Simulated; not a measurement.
# Er2Ge4Na2, PBE: a self-consistent calculation at fixed positions

Program: an electronic-structure code (development build), plane waves with its own PAW datasets. The cell is a known structure type with other elements put in, at an estimated volume. It was generated, and needn't be a real material.

## Input

Lengths are in Å, energies in eV and positions fractional. Keys for the starting density, mixing and convergence are left out.

```yaml
crystal:
  lattice:
    - [1.93739344, 3.35566821, 0.0]
    - [-3.87478486, 4.47422461, 6.50224286]
    - [1.93739344, 1.11855641, 6.50224286]
  atoms:
    - { symbol: Er, position: [0.0, 0.0, 0.0] }
    - { symbol: Er, position: [0.5, 0.5, 0.5] }
    - { symbol: Ge, position: [0.113885, 0.628705, 0.143525] }
    - { symbol: Ge, position: [0.613885, 0.128705, 0.643525] }
    - { symbol: Ge, position: [0.386115, 0.871295, 0.356475] }
    - { symbol: Ge, position: [0.886115, 0.371295, 0.856475] }
    - { symbol: Na, position: [0.25, 0.25, 0.25] }
    - { symbol: Na, position: [0.75, 0.75, 0.75] }
kpoints:
  mp_grid: { grid: [5, 3, 4], shift: [0.5, 0.0, 0.5] }
magnetization:
  spin_polarized: true
scf:
  occupations: { method: fermi_dirac }
hamiltonian:
  pseudopotentials: { kind: paw }
  xc: pbe
basis:
  ecutwfc: 420
```

## Result

- Free energy: -44325.2754 eV per cell, -5540.6594 eV per atom (its zero depends on the PAW datasets)
- Energy extrapolated to zero smearing: -44325.0856 eV per cell
- Valence electrons: 118
- k-points at the start of the run: 30
- Spin: collinear
- Total spin moment of the cell: about 5.0 μB

Electrons near each atom are the smooth valence density's integral over a sphere (radii in Å: Er 1.40, Ge 1.40, Na 1.40). The spheres may overlap, only waves up to 11 Å⁻¹ are summed, and the values aren't ionic charges. The spin moments are the program's own, from other spheres that don't overlap.

| Atom | Electrons | Spin moment, μB |
|---|---|---|
| Er 1 | 20.25 | 2.64 |
| Er 2 | 20.25 | 2.64 |
| Ge 3 | 12.98 | -0.03 |
| Ge 4 | 12.98 | -0.03 |
| Ge 5 | 12.98 | -0.03 |
| Ge 6 | 12.98 | -0.03 |
| Na 7 | 8.43 | -0.01 |
| Na 8 | 8.43 | -0.01 |

Long-wave Fourier components of the smooth valence density, as its integral over the cell times exp(-iG·r), in electrons:

| h k l | d, Å | Re | Im |
|---|---|---|---|
| 0 1 1 | 6.502 | 30.2 | 0.00 |
| 1 1 0 | 3.307 | 14.9 | 0.00 |
| 1 0 1 | 3.307 | 14.9 | 0.00 |
| 0 2 0 | 3.307 | 14.9 | 0.00 |
| 0 2 2 | 3.251 | 5.27 | 0.00 |
| 1 2 1 | 3.173 | 3.90 | 0.00 |
| 1 -1 0 | 3.173 | 3.89 | 0.00 |
| 0 1 -1 | 3.173 | 3.90 | 0.00 |
| 1 0 -1 | 2.764 | 76.1 | 0.00 |
| 1 1 2 | 2.764 | 76.1 | 0.00 |
| 0 3 1 | 2.764 | 76.1 | 0.00 |
| 1 3 2 | 2.544 | 5.12 | 0.00 |
| 1 -2 -1 | 2.544 | 5.12 | 0.00 |
| 0 0 2 | 2.544 | 5.13 | 0.00 |

This state isn't known to be the ground state. An open f shell has many self-consistent states, and a run often ends in a higher one.
